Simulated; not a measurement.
# TmPd2Si2, PBE: a self-consistent calculation at fixed positions

Program: an electronic-structure code (development build), plane waves with its own PAW datasets. The cell is strained, with displaced atoms. It was generated, and needn't be a real material.

## Input

Lengths are in Å, energies in eV and positions fractional. Keys for the starting density, mixing and convergence are left out.

```yaml
crystal:
  lattice:
    - [-0.025306, 4.083334, 0.007985]
    - [4.154284, -0.025306, -0.016781]
    - [2.084722, 2.019386, -4.995529]
  atoms:
    - { symbol: Tm, position: [0.988713, 0.032726, 0.015099] }
    - { symbol: Pd, position: [0.722029, 0.259028, 0.475429] }
    - { symbol: Pd, position: [0.352813, 0.837449, 0.48268] }
    - { symbol: Si, position: [0.401614, 0.425633, 0.248254] }
    - { symbol: Si, position: [0.607962, 0.622674, 0.736285] }
kpoints:
  mp_grid: { grid: [5, 5, 4], shift: [0.5, 0.0, 0.5] }
magnetization:
  spin_polarized: false
scf:
  occupations: { method: fermi_dirac }
  lower_state_search: "off"
hamiltonian:
  pseudopotentials: { kind: paw }
  xc: pbe
basis:
  ecutwfc: 420
```

## Result

- Free energy: -28129.9532 eV per cell, -5625.9906 eV per atom (its zero depends on the PAW datasets)
- Energy extrapolated to zero smearing: -28129.7412 eV per cell
- Valence electrons: 67
- k-points at the start of the run: 50
- Spin: not polarised

Electrons near each atom are the smooth valence density's integral over a sphere (radii in Å: Tm 1.40, Pd 1.40, Si 1.40). The spheres may overlap, only waves up to 11 Å⁻¹ are summed, and the values aren't ionic charges.

| Atom | Electrons |
|---|---|
| Tm 1 | 20.88 |
| Pd 2 | 17.94 |
| Pd 3 | 18.01 |
| Si 4 | 4.05 |
| Si 5 | 4.06 |

Long-wave Fourier components of the smooth valence density, as its integral over the cell times exp(-iG·r), in electrons:

| h k l | d, Å | Re | Im |
|---|---|---|---|
| 0 0 1 | 4.991 | -10.9 | -5.87 |
| 0 1 1 | 3.846 | 7.81 | -3.83 |
| 0 1 0 | 3.824 | 20.8 | -5.17 |
| 1 0 0 | 3.784 | 4.19 | 3.90 |
| 1 0 1 | 3.774 | 27.0 | -1.64 |
| 1 -1 0 | 2.930 | -5.57 | 2.96 |
| 1 1 1 | 2.894 | 0.70 | 3.22 |
| 0 1 2 | 2.607 | 20.4 | -5.84 |
| 0 1 -1 | 2.587 | 10.9 | 0.15 |
| 1 0 -1 | 2.584 | 22.1 | -0.46 |
| 1 0 2 | 2.575 | 6.24 | -1.88 |
| 1 -1 -1 | 2.536 | 32.8 | 3.88 |
| 1 -1 1 | 2.518 | 32.8 | 6.37 |
| 1 1 2 | 2.507 | 27.3 | -8.55 |

This state isn't known to be the ground state.
